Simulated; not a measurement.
# Gd6Ag6Ge6, PBE: a self-consistent calculation at fixed positions

Program: an electronic-structure code (development build), plane waves with its own PAW datasets. The cell is a slab in vacuum. It was generated, and needn't be a real material.

## Input

Lengths are in Å, energies in eV and positions fractional. Keys for the starting density, mixing and convergence are left out.

```yaml
crystal:
  lattice:
    - [8.470686, 0.0, 0.0]
    - [-2.927904, -6.590795, 0.0]
    - [0.0, 0.0, 16.426018]
  atoms:
    - { symbol: Gd, position: [0.761588, 0.298852, 0.166836] }
    - { symbol: Gd, position: [0.515743, 0.19843, 0.368329] }
    - { symbol: Gd, position: [0.474846, 0.535031, 0.072383] }
    - { symbol: Gd, position: [0.145111, 0.373154, 0.268443] }
    - { symbol: Gd, position: [0.38647, 0.975875, 0.046147] }
    - { symbol: Gd, position: [0.051304, 0.849983, 0.242178] }
    - { symbol: Ag, position: [0.908692, 0.716805, 0.057591] }
    - { symbol: Ag, position: [0.621209, 0.592097, 0.274338] }
    - { symbol: Ag, position: [0.062021, 0.161223, 0.111009] }
    - { symbol: Ag, position: [0.793021, 0.065796, 0.310896] }
    - { symbol: Ag, position: [0.738038, 0.98427, 0.008268] }
    - { symbol: Ag, position: [0.424681, 0.86437, 0.203195] }
    - { symbol: Ge, position: [0.131114, 0.578026, 0.140612] }
    - { symbol: Ge, position: [0.860042, 0.45285, 0.336263] }
    - { symbol: Ge, position: [0.36127, 0.199814, 0.207711] }
    - { symbol: Ge, position: [0.075399, 0.059139, 0.409671] }
    - { symbol: Ge, position: [0.756122, 0.900847, 0.161441] }
    - { symbol: Ge, position: [0.47279, 0.766732, 0.367095] }
kpoints:
  mp_grid: { grid: [3, 3, 1], shift: [0.5, 0.5, 0.0] }
magnetization:
  spin_polarized: false
scf:
  occupations: { method: fermi_dirac }
  lower_state_search: "off"
hamiltonian:
  pseudopotentials: { kind: paw }
  xc: pbe
basis:
  ecutwfc: 420
```

## Result

- Free energy: -127264.3050 eV per cell, -7070.2392 eV per atom (its zero depends on the PAW datasets)
- Energy extrapolated to zero smearing: -127261.7050 eV per cell
- Valence electrons: 306
- k-points at the start of the run: 5
- Spin: not polarised

Electrons near each atom are the smooth valence density's integral over a sphere (radii in Å: Gd 1.40, Ag 1.40, Ge 1.40). The spheres may overlap, only waves up to 11 Å⁻¹ are summed, and the values aren't ionic charges.

| Atom | Electrons |
|---|---|
| Gd 1 | 15.90 |
| Gd 2 | 15.86 |
| Gd 3 | 15.81 |
| Gd 4 | 15.99 |
| Gd 5 | 15.86 |
| Gd 6 | 15.89 |
| Ag 7 | 17.98 |
| Ag 8 | 18.09 |
| Ag 9 | 18.10 |
| Ag 10 | 18.17 |
| Ag 11 | 18.03 |
| Ag 12 | 18.17 |
| Ge 13 | 13.07 |
| Ge 14 | 12.93 |
| Ge 15 | 13.04 |
| Ge 16 | 12.53 |
| Ge 17 | 13.05 |
| Ge 18 | 12.69 |

Long-wave Fourier components of the smooth valence density, as its integral over the cell times exp(-iG·r), in electrons:

| h k l | d, Å | Re | Im |
|---|---|---|---|
| 0 0 1 | 16.426 | 66.0 | -215 |
| 0 0 2 | 8.213 | -50.6 | -36.0 |
| 1 0 0 | 7.741 | -3.42 | 24.0 |
| 1 0 1 | 7.003 | 14.9 | 7.12 |
| 1 0 -1 | 7.003 | -6.92 | 5.48 |
| 0 1 0 | 6.591 | 38.2 | 2.72 |
| 1 -1 0 | 6.483 | 6.55 | 19.2 |
| 0 1 1 | 6.117 | 7.11 | 9.37 |
| 0 1 -1 | 6.117 | 17.2 | 35.4 |
| 1 -1 1 | 6.030 | 14.0 | 8.97 |
| 1 -1 -1 | 6.030 | -8.08 | 10.6 |
| 1 0 2 | 5.633 | -15.8 | -10.6 |
| 1 0 -2 | 5.633 | 14.3 | 16.6 |
| 0 0 3 | 5.475 | 29.7 | -24.3 |

This state isn't known to be the ground state.
